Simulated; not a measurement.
# Tl2In2Se4, Hartree-Fock: a self-consistent calculation at fixed positions

Program: an electronic-structure code (development build), plane waves with its own PAW datasets. The cell is a known structure type with other elements put in, then strained and with its atoms displaced. It was generated, and needn't be a real material.

## Input

Lengths are in Å, energies in eV and positions fractional. Keys for the starting density, mixing and convergence are left out.

```yaml
crystal:
  lattice:
    - [0.065937, 0.012177, 6.595481]
    - [4.192164, -4.097183, 3.331473]
    - [4.157902, 4.128857, -3.248727]
  atoms:
    - { symbol: Tl, position: [0.231315, 0.988559, 0.975163] }
    - { symbol: Tl, position: [0.760732, 0.996703, 0.016354] }
    - { symbol: In, position: [0.7798, 0.466208, 0.509865] }
    - { symbol: In, position: [0.251981, 0.511174, 0.469997] }
    - { symbol: Se, position: [0.646567, 0.522332, 0.821438] }
    - { symbol: Se, position: [0.12828, 0.226907, 0.498809] }
    - { symbol: Se, position: [0.337435, 0.501619, 0.167538] }
    - { symbol: Se, position: [0.828856, 0.805685, 0.480262] }
kpoints:
  mp_grid: { grid: [2, 2, 2], shift: [0, 0, 0] }
magnetization:
  spin_polarized: false
scf:
  occupations: { method: fermi_dirac }
hamiltonian:
  pseudopotentials: { kind: paw }
  xc: hf
basis:
  ecutwfc: 420
```

## Result

The hybrid ran on the mesh above. Its free energy and density were then corrected to a 4×3×3 mesh, by adding the change that a PBE run showed between the two meshes.

- Free energy: -55422.4200 eV per cell, -6927.8025 eV per atom (its zero depends on the PAW datasets)
- Valence electrons: 116
- k-points at the start of the run: 8
- Spin: not polarised

Electrons near each atom are the smooth valence density's integral over a sphere (radii in Å: Tl 1.40, In 1.40, Se 1.40). The spheres may overlap, only waves up to 11 Å⁻¹ are summed, and the values aren't ionic charges.

| Atom | Electrons |
|---|---|
| Tl 1 | 11.11 |
| Tl 2 | 11.11 |
| In 3 | 11.95 |
| In 4 | 11.66 |
| Se 5 | 15.17 |
| Se 6 | 15.61 |
| Se 7 | 15.25 |
| Se 8 | 15.21 |

Long-wave Fourier components of the smooth valence density, as the integral over the cell of the density times exp(-iG·r), in electrons:

| h k l | d, Å | Re | Im |
|---|---|---|---|
| 0 0 1 | 5.886 | -15.7 | -2.21 |
| 0 1 0 | 5.842 | -21.8 | 0.92 |
| 1 1 0 | 5.226 | -0.16 | -0.80 |
| 1 0 0 | 5.157 | 4.25 | 1.31 |
| 1 1 -1 | 5.139 | -1.93 | 0.64 |
| 1 0 -1 | 5.125 | -4.57 | -1.14 |
| 0 1 1 | 4.174 | 17.9 | 4.47 |
| 0 1 -1 | 4.119 | 17.7 | 2.85 |
| 2 1 -1 | 3.297 | 15.7 | 4.19 |
| 1 1 1 | 3.277 | 43.7 | 2.21 |
| 1 2 0 | 3.257 | -32.1 | 2.61 |
| 1 0 1 | 3.247 | -35.1 | -4.09 |
| 1 0 -2 | 3.223 | 33.6 | 0.23 |
| 1 2 -1 | 3.223 | 39.4 | -4.76 |

This state isn't known to be the ground state.
